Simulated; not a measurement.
# GeCs2N6Li, PBE: a self-consistent calculation at fixed positions

Program: an electronic-structure code (development build), plane waves with its own PAW datasets. The cell is a crystal's, with a point defect. It was generated, and needn't be a real material.

## Input

Lengths are in Å, energies in eV and positions fractional. Keys for the starting density, mixing and convergence are left out.

```yaml
crystal:
  lattice:
    - [0.038596, 4.591355, 4.527721]
    - [4.638218, 0.010323, 4.555994]
    - [4.581041, 4.562451, 0.0675]
  atoms:
    - { symbol: Ge, position: [0.009527, 0.976146, 0.976684] }
    - { symbol: Cs, position: [0.256049, 0.278504, 0.233768] }
    - { symbol: Cs, position: [0.741317, 0.777403, 0.749903] }
    - { symbol: "N", position: [0.802557, 0.172908, 0.182093] }
    - { symbol: "N", position: [0.210965, 0.795155, 0.21123] }
    - { symbol: "N", position: [0.206496, 0.760097, 0.835115] }
    - { symbol: "N", position: [0.83638, 0.222703, 0.767635] }
    - { symbol: "N", position: [0.203951, 0.187545, 0.800792] }
    - { symbol: "N", position: [0.847325, 0.811545, 0.167442] }
    - { symbol: Li, position: [0.530804, 0.524189, 0.432277] }
kpoints:
  mp_grid: { grid: [4, 4, 4], shift: [0.0, 0.0, 0.0] }
magnetization:
  spin_polarized: false
scf:
  occupations: { method: fermi_dirac }
  lower_state_search: "off"
hamiltonian:
  pseudopotentials: { kind: paw }
  xc: pbe
basis:
  ecutwfc: 420
```

## Result

- Free energy: -18123.5031 eV per cell, -1812.3503 eV per atom (its zero depends on the PAW datasets)
- Energy extrapolated to zero smearing: -18123.2565 eV per cell
- Valence electrons: 65
- k-points at the start of the run: 36
- Spin: not polarised

Electrons near each atom are the smooth valence density's integral over a sphere (radii in Å: Ge 1.40, Cs 1.40, N 1.02, Li 1.40). The spheres may overlap, only waves up to 11 Å⁻¹ are summed, and the values aren't ionic charges.

| Atom | Electrons |
|---|---|
| Ge 1 | 16.74 |
| Cs 2 | 6.71 |
| Cs 3 | 6.69 |
| N 4 | 4.46 |
| N 5 | 4.38 |
| N 6 | 4.71 |
| N 7 | 4.55 |
| N 8 | 4.45 |
| N 9 | 5.02 |
| Li 10 | 2.22 |

Long-wave Fourier components of the smooth valence density, as its integral over the cell times exp(-iG·r), in electrons:

| h k l | d, Å | Re | Im |
|---|---|---|---|
| 1 1 1 | 5.306 | 19.9 | 2.61 |
| 0 1 0 | 5.290 | 17.2 | 2.62 |
| 1 0 0 | 5.246 | 19.0 | -1.53 |
| 0 0 1 | 5.202 | 19.6 | 1.10 |
| 0 1 1 | 4.590 | 13.1 | 5.25 |
| 1 0 1 | 4.572 | 12.4 | 0.23 |
| 1 1 0 | 4.507 | 13.7 | 2.83 |
| 1 2 1 | 3.250 | 14.7 | -1.16 |
| 1 -1 0 | 3.246 | 13.9 | -0.10 |
| 1 1 2 | 3.232 | 14.4 | 4.67 |
| 2 1 1 | 3.224 | 15.8 | 4.10 |
| 0 1 -1 | 3.196 | 13.4 | 0.65 |
| 1 0 -1 | 3.182 | 15.1 | -3.80 |
| 0 2 1 | 2.779 | 5.19 | 2.27 |

This state isn't known to be the ground state.
